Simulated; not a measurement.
# Ni3Pb2Se2, a composed functional: a self-consistent calculation at fixed positions

Program: an electronic-structure code (development build), plane waves with its own PAW datasets. The cell is a crystal's, with a point defect. It was generated, and needn't be a real material.

## Input

Lengths are in Å, energies in eV and positions fractional. Keys for the starting density, mixing and convergence are left out.

```yaml
crystal:
  lattice:
    - [2.864961, 4.9912, -0.065623]
    - [-2.824187, 4.967659, -0.048042]
    - [-0.028497, -3.375258, 4.881174]
  atoms:
    - { symbol: Ni, position: [0.961227, 0.034102, 0.522968] }
    - { symbol: Pb, position: [0.461703, 0.023023, 0.488375] }
    - { symbol: Ni, position: [0.988787, 0.506055, 0.476863] }
    - { symbol: Se, position: [0.2551, 0.280454, 0.833528] }
    - { symbol: Se, position: [0.725279, 0.726095, 0.161603] }
    - { symbol: Ni, position: [0.515846, 0.499168, 0.50389] }
    - { symbol: Pb, position: [0.989399, 0.000428, 0.031501] }
kpoints:
  mp_grid: { grid: [2, 2, 2], shift: [0, 0, 0] }
magnetization:
  spin_polarized: false
scf:
  occupations: { method: fermi_dirac }
hamiltonian:
  pseudopotentials: { kind: paw }
  xc: { preset: r2scan0, exx: 0.222 }
basis:
  ecutwfc: 500
```

## Result

The hybrid ran on the mesh above. Its free energy and density were then corrected to a 4×4×4 mesh, by adding the change that an r2SCAN run showed between the two meshes.

- Free energy: -52315.8967 eV per cell, -7473.6995 eV per atom (its zero depends on the PAW datasets)
- Valence electrons: 114
- k-points at the start of the run: 8
- Spin: not polarised

Electrons near each atom are the smooth valence density's integral over a sphere (radii in Å: Ni 1.38, Pb 1.40, Se 1.40). The spheres may overlap, only waves up to 11 Å⁻¹ are summed, and the values aren't ionic charges.

| Atom | Electrons |
|---|---|
| Ni 1 | 17.87 |
| Pb 2 | 12.44 |
| Ni 3 | 17.76 |
| Se 4 | 15.35 |
| Se 5 | 15.31 |
| Ni 6 | 17.22 |
| Pb 7 | 12.00 |

Long-wave Fourier components of the smooth valence density, as its integral over the cell times exp(-iG·r), in electrons:

| h k l | d, Å | Re | Im |
|---|---|---|---|
| 0 0 1 | 4.842 | -34.1 | -2.29 |
| 1 1 -1 | 4.743 | -2.51 | -0.68 |
| 1 0 0 | 4.668 | 13.2 | 4.61 |
| 0 1 0 | 4.653 | -0.16 | -4.32 |
| 1 0 -1 | 4.126 | -18.4 | -2.78 |
| 0 1 -1 | 4.086 | -8.58 | 3.54 |
| 1 1 0 | 4.063 | -9.22 | -2.84 |
| 1 1 -2 | 2.966 | 27.4 | 10.9 |
| 0 1 1 | 2.914 | 30.3 | 5.00 |
| 1 0 1 | 2.907 | 17.9 | -3.33 |
| 2 1 -1 | 2.877 | 34.9 | -6.05 |
| 1 2 -1 | 2.857 | 21.6 | 2.77 |
| 1 -1 0 | 2.845 | 33.3 | 2.59 |
| 1 0 -2 | 2.525 | -6.30 | 5.86 |

This state isn't known to be the ground state.
